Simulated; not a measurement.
# CoCs2F6, PBE: a self-consistent calculation at fixed positions

Program: an electronic-structure code (development build), plane waves with its own PAW datasets. The cell is a known structure type with other elements put in, at an estimated volume. It was generated, and needn't be a real material.

## Input

Lengths are in Å, energies in eV and positions fractional. Keys for the starting density, mixing and convergence are left out.

```yaml
crystal:
  lattice:
    - [0.0, 4.46403058, 4.46403058]
    - [4.46403058, 0.0, 4.46403058]
    - [4.46403058, 4.46403058, 0.0]
  atoms:
    - { symbol: Co, position: [0.0, 0.0, 0.0], spin: 5.0 }
    - { symbol: Cs, position: [0.25, 0.25, 0.25] }
    - { symbol: Cs, position: [0.75, 0.75, 0.75] }
    - { symbol: F, position: [0.796029493, 0.203970507, 0.203970507] }
    - { symbol: F, position: [0.203970507, 0.796029493, 0.796029493] }
    - { symbol: F, position: [0.203970507, 0.796029493, 0.203970507] }
    - { symbol: F, position: [0.796029493, 0.203970507, 0.796029493] }
    - { symbol: F, position: [0.203970507, 0.203970507, 0.796029493] }
    - { symbol: F, position: [0.796029493, 0.796029493, 0.203970507] }
kpoints:
  mp_grid: { grid: [4, 4, 4], shift: [0.0, 0.0, 0.0] }
magnetization:
  spin_polarized: true
scf:
  occupations: { method: gaussian, width: 0.061 }
hamiltonian:
  pseudopotentials: { kind: paw }
  xc: pbe
basis:
  ecutwfc: 420
```

## Result

- Free energy: -21322.1294 eV per cell, -2369.1255 eV per atom (its zero depends on the PAW datasets)
- Energy extrapolated to zero smearing: -21322.1292 eV per cell
- Valence electrons: 77
- k-points at the start of the run: 36 (the crystal's symmetry wasn't imposed)
- Spin: collinear
- Total spin moment of the cell: about 1.0 μB

Electrons near each atom are the smooth valence density's integral over a sphere (radii in Å: Co 1.39, Cs 1.40, F 0.96). The spheres may overlap, only waves up to 11 Å⁻¹ are summed, and the values aren't ionic charges. The spin moments are the program's own, from other spheres that don't overlap.

| Atom | Electrons | Spin moment, μB |
|---|---|---|
| Co 1 | 18.38 | 0.78 |
| Cs 2 | 6.66 | 0.00 |
| Cs 3 | 6.66 | 0.00 |
| F 4 | 6.67 | 0.02 |
| F 5 | 6.67 | 0.02 |
| F 6 | 6.67 | 0.02 |
| F 7 | 6.67 | 0.02 |
| F 8 | 6.67 | 0.02 |
| F 9 | 6.67 | 0.02 |

Long-wave Fourier components of the smooth valence density, as its integral over the cell times exp(-iG·r), in electrons:

| h k l | d, Å | Re | Im |
|---|---|---|---|
| 0 0 1 | 5.155 | 25.9 | 0.00 |
| 0 1 0 | 5.155 | 25.9 | 0.00 |
| 1 0 0 | 5.155 | 25.9 | 0.00 |
| 1 1 1 | 5.155 | 25.9 | 0.00 |
| 0 1 1 | 4.464 | 18.4 | 0.00 |
| 1 0 1 | 4.464 | 18.4 | 0.00 |
| 1 1 0 | 4.464 | 18.4 | 0.00 |
| 0 1 -1 | 3.156 | 11.6 | 0.00 |
| 1 0 -1 | 3.156 | 11.6 | 0.00 |
| 1 1 2 | 3.156 | 11.6 | 0.00 |
| 1 2 1 | 3.156 | 11.6 | 0.00 |
| 1 -1 0 | 3.156 | 11.6 | 0.00 |
| 2 1 1 | 3.156 | 11.6 | 0.00 |
| 0 1 2 | 2.692 | 9.55 | 0.00 |

This state isn't known to be the ground state.
